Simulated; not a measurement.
# Se4Tl4, r2SCAN0: a self-consistent calculation at fixed positions

Program: an electronic-structure code (development build), plane waves with its own PAW datasets. The cell is a known structure type with other elements put in, then strained and with its atoms displaced. It was generated, and needn't be a real material.

## Input

Lengths are in Å, energies in eV and positions fractional. Keys for the starting density, mixing and convergence are left out.

```yaml
crystal:
  lattice:
    - [-4.068507, 4.01907, 3.428628]
    - [4.097584, -3.958186, 3.391257]
    - [4.037099, 3.926778, -3.357094]
  atoms:
    - { symbol: Se, position: [0.670654, 0.16075, 0.874425] }
    - { symbol: Se, position: [0.220865, 0.303074, 0.534486] }
    - { symbol: Se, position: [0.254052, 0.822412, 0.102161] }
    - { symbol: Se, position: [0.881919, 0.697174, 0.533802] }
    - { symbol: Tl, position: [0.296021, 0.296456, 0.056101] }
    - { symbol: Tl, position: [0.745647, 0.769268, 0.034915] }
    - { symbol: Tl, position: [0.711907, 0.194893, 0.485124] }
    - { symbol: Tl, position: [0.240205, 0.773694, 0.551274] }
kpoints:
  mp_grid: { grid: [2, 2, 2], shift: [0, 0, 0] }
magnetization:
  spin_polarized: false
scf:
  occupations: { method: fermi_dirac, width: 0.0116 }
hamiltonian:
  pseudopotentials: { kind: paw }
  xc: r2scan0
basis:
  ecutwfc: 500
```

## Result

The hybrid ran on the mesh above. Its free energy and density were then corrected to a 4×4×3 mesh, by adding the change that an r2SCAN run showed between the two meshes.

- Free energy: -67733.8832 eV per cell, -8466.7354 eV per atom (its zero depends on the PAW datasets)
- Valence electrons: 116
- k-points at the start of the run: 8
- Spin: not polarised

Electrons near each atom are the smooth valence density's integral over a sphere (radii in Å: Se 1.40, Tl 1.40). The spheres may overlap, only waves up to 11 Å⁻¹ are summed, and the values aren't ionic charges.

| Atom | Electrons |
|---|---|
| Se 1 | 15.03 |
| Se 2 | 14.87 |
| Se 3 | 14.91 |
| Se 4 | 15.34 |
| Tl 5 | 11.17 |
| Tl 6 | 11.18 |
| Tl 7 | 11.19 |
| Tl 8 | 11.58 |

Long-wave Fourier components of the smooth valence density, as the integral over the cell of the density times exp(-iG·r), in electrons:

| h k l | d, Å | Re | Im |
|---|---|---|---|
| 1 -1 0 | 5.706 | -8.78 | -10.5 |
| 0 0 1 | 5.661 | -6.60 | 4.01 |
| 0 1 0 | 5.248 | 7.66 | 1.52 |
| 1 0 0 | 5.221 | 0.81 | -5.94 |
| 1 0 -1 | 5.204 | -5.66 | 2.54 |
| 0 1 -1 | 5.129 | 1.89 | 1.92 |
| 1 -1 -1 | 4.067 | 1.63 | 9.30 |
| 1 -1 1 | 3.972 | -2.01 | -1.79 |
| 1 1 -1 | 3.409 | 16.4 | -2.20 |
| 0 1 1 | 3.211 | 20.1 | 2.29 |
| 2 -1 -1 | 3.206 | -32.5 | 5.07 |
| 1 -2 0 | 3.205 | -41.3 | 4.77 |
| 2 -1 0 | 3.187 | 13.7 | -13.2 |
| 1 0 1 | 3.181 | -26.2 | 1.24 |

This state isn't known to be the ground state.
